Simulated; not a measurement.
# Cu6Se4K2, PBE: a self-consistent calculation at fixed positions

Program: an electronic-structure code (development build), plane waves with its own PAW datasets. The cell is a known structure type with other elements put in, then strained and with its atoms displaced. It was generated, and needn't be a real material.

## Input

Lengths are in Å, energies in eV and positions fractional. Keys for the starting density, mixing and convergence are left out.

```yaml
crystal:
  lattice:
    - [-0.07207, 3.917512, -0.024146]
    - [7.574012, -2.093665, -0.102512]
    - [3.445864, -0.013674, -7.498287]
  atoms:
    - { symbol: Cu, position: [0.046995, 0.126765, 0.574162] }
    - { symbol: Cu, position: [0.903913, 0.884096, 0.403602] }
    - { symbol: Se, position: [0.204622, 0.400302, 0.323236] }
    - { symbol: Se, position: [0.778422, 0.604095, 0.68944] }
    - { symbol: Cu, position: [0.708418, 0.348665, 0.587656] }
    - { symbol: Cu, position: [0.309211, 0.629228, 0.423048] }
    - { symbol: K, position: [0.137803, 0.289479, 0.951048] }
    - { symbol: K, position: [0.897585, 0.714835, 0.043502] }
    - { symbol: Cu, position: [0.616515, 0.213206, 0.338862] }
    - { symbol: Cu, position: [0.378708, 0.809495, 0.635245] }
    - { symbol: Se, position: [0.519096, 0.031519, 0.759156] }
    - { symbol: Se, position: [0.521598, 0.952124, 0.234433] }
kpoints:
  mp_grid: { grid: [5, 3, 3], shift: [0.5, 0.0, 0.0] }
magnetization:
  spin_polarized: false
scf:
  occupations: { method: fermi_dirac }
  lower_state_search: "off"
hamiltonian:
  pseudopotentials: { kind: paw }
  xc: pbe
basis:
  ecutwfc: 420
```

## Result

- Free energy: -64706.1704 eV per cell, -5392.1809 eV per atom (its zero depends on the PAW datasets)
- Energy extrapolated to zero smearing: -64706.1692 eV per cell
- Valence electrons: 196
- k-points at the start of the run: 23
- Spin: not polarised

Electrons near each atom are the smooth valence density's integral over a sphere (radii in Å: Cu 1.40, Se 1.40, K 1.40). The spheres may overlap, only waves up to 11 Å⁻¹ are summed, and the values aren't ionic charges.

| Atom | Electrons |
|---|---|
| Cu 1 | 18.96 |
| Cu 2 | 19.03 |
| Se 3 | 15.44 |
| Se 4 | 15.21 |
| Cu 5 | 18.81 |
| Cu 6 | 18.85 |
| K 7 | 7.89 |
| K 8 | 7.86 |
| Cu 9 | 18.70 |
| Cu 10 | 18.79 |
| Se 11 | 15.36 |
| Se 12 | 15.48 |

Long-wave Fourier components of the smooth valence density, as its integral over the cell times exp(-iG·r), in electrons:

| h k l | d, Å | Re | Im |
|---|---|---|---|
| 0 0 1 | 7.445 | -78.5 | -2.06 |
| 0 1 0 | 6.798 | 15.1 | -1.38 |
| 0 1 1 | 6.647 | -6.05 | 1.53 |
| 0 1 -1 | 4.198 | 4.66 | 1.63 |
| 0 1 2 | 4.092 | -7.88 | -2.92 |
| 1 -1 0 | 3.801 | -22.5 | 9.79 |
| 0 2 1 | 3.766 | 26.2 | -0.59 |
| 1 0 0 | 3.725 | -15.0 | 7.10 |
| 0 0 2 | 3.722 | -8.76 | 0.22 |
| 1 -1 -1 | 3.544 | -13.8 | -4.39 |
| 1 0 1 | 3.520 | -7.44 | -1.45 |
| 0 2 0 | 3.399 | -12.0 | 4.89 |
| 0 2 2 | 3.324 | -29.5 | -0.21 |
| 1 -1 1 | 3.247 | 23.3 | -11.6 |

This state isn't known to be the ground state.
